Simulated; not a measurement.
# Sr4Ti2N4, PBE: a self-consistent calculation at fixed positions

Program: an electronic-structure code (development build), plane waves with its own PAW datasets. The cell is a known structure type with other elements put in, at an estimated volume. It was generated, and needn't be a real material.

## Input

Lengths are in Å, energies in eV and positions fractional. Keys for the starting density, mixing and convergence are left out.

```yaml
crystal:
  lattice:
    - [0.0, 3.90619481, 0.0]
    - [3.90619481, 0.0, 0.0]
    - [3.90619481, 3.90619481, -13.10066073]
  atoms:
    - { symbol: Sr, position: [0.3409, 0.3409, 0.1591] }
    - { symbol: Sr, position: [0.3409, 0.3409, 0.6591] }
    - { symbol: Sr, position: [0.6591, 0.6591, 0.3409] }
    - { symbol: Sr, position: [0.6591, 0.6591, 0.8409] }
    - { symbol: Ti, position: [0.0, 0.0, 0.0] }
    - { symbol: Ti, position: [0.0, 0.0, 0.5] }
    - { symbol: "N", position: [0.1449, 0.1449, 0.3551] }
    - { symbol: "N", position: [0.1449, 0.1449, 0.8551] }
    - { symbol: "N", position: [0.8551, 0.8551, 0.1449] }
    - { symbol: "N", position: [0.8551, 0.8551, 0.6449] }
kpoints:
  mp_grid: { grid: [5, 5, 2], shift: [0.0, 0.0, 0.0] }
magnetization:
  spin_polarized: false
scf:
  occupations: { method: fermi_dirac }
hamiltonian:
  pseudopotentials: { kind: paw }
  xc: pbe
basis:
  ecutwfc: 420
```

## Result

- Free energy: -20718.8356 eV per cell, -2071.8836 eV per atom (its zero depends on the PAW datasets)
- Energy extrapolated to zero smearing: -20718.7711 eV per cell
- Valence electrons: 84
- k-points at the start of the run: 18
- Spin: not polarised

Electrons near each atom are the smooth valence density's integral over a sphere (radii in Å: Sr 1.40, Ti 1.40, N 1.02). The spheres may overlap, only waves up to 11 Å⁻¹ are summed, and the values aren't ionic charges.

| Atom | Electrons |
|---|---|
| Sr 1 | 8.12 |
| Sr 2 | 8.12 |
| Sr 3 | 8.12 |
| Sr 4 | 8.12 |
| Ti 5 | 11.29 |
| Ti 6 | 11.29 |
| N 7 | 4.79 |
| N 8 | 4.79 |
| N 9 | 4.79 |
| N 10 | 4.79 |

Long-wave Fourier components of the smooth valence density, as its integral over the cell times exp(-iG·r), in electrons:

| h k l | d, Å | Re | Im |
|---|---|---|---|
| 0 0 2 | 6.550 | 2.79 | 0.00 |
| 0 1 0 | 3.743 | 14.3 | 0.00 |
| 0 1 2 | 3.743 | 14.3 | 0.00 |
| 1 0 0 | 3.743 | 14.3 | 0.00 |
| 1 0 2 | 3.743 | 14.3 | 0.00 |
| 0 0 4 | 3.275 | -11.7 | 0.00 |
| 0 1 4 | 2.911 | 19.3 | 0.00 |
| 0 1 -2 | 2.911 | 19.3 | 0.00 |
| 1 0 4 | 2.911 | 19.3 | 0.00 |
| 1 0 -2 | 2.911 | 19.3 | 0.00 |
| 1 1 2 | 2.762 | 43.4 | 0.00 |
| 1 -1 0 | 2.762 | 43.4 | 0.00 |
| 1 1 0 | 2.545 | 3.27 | 0.00 |
| 1 1 4 | 2.545 | 3.27 | 0.00 |

This state isn't known to be the ground state.
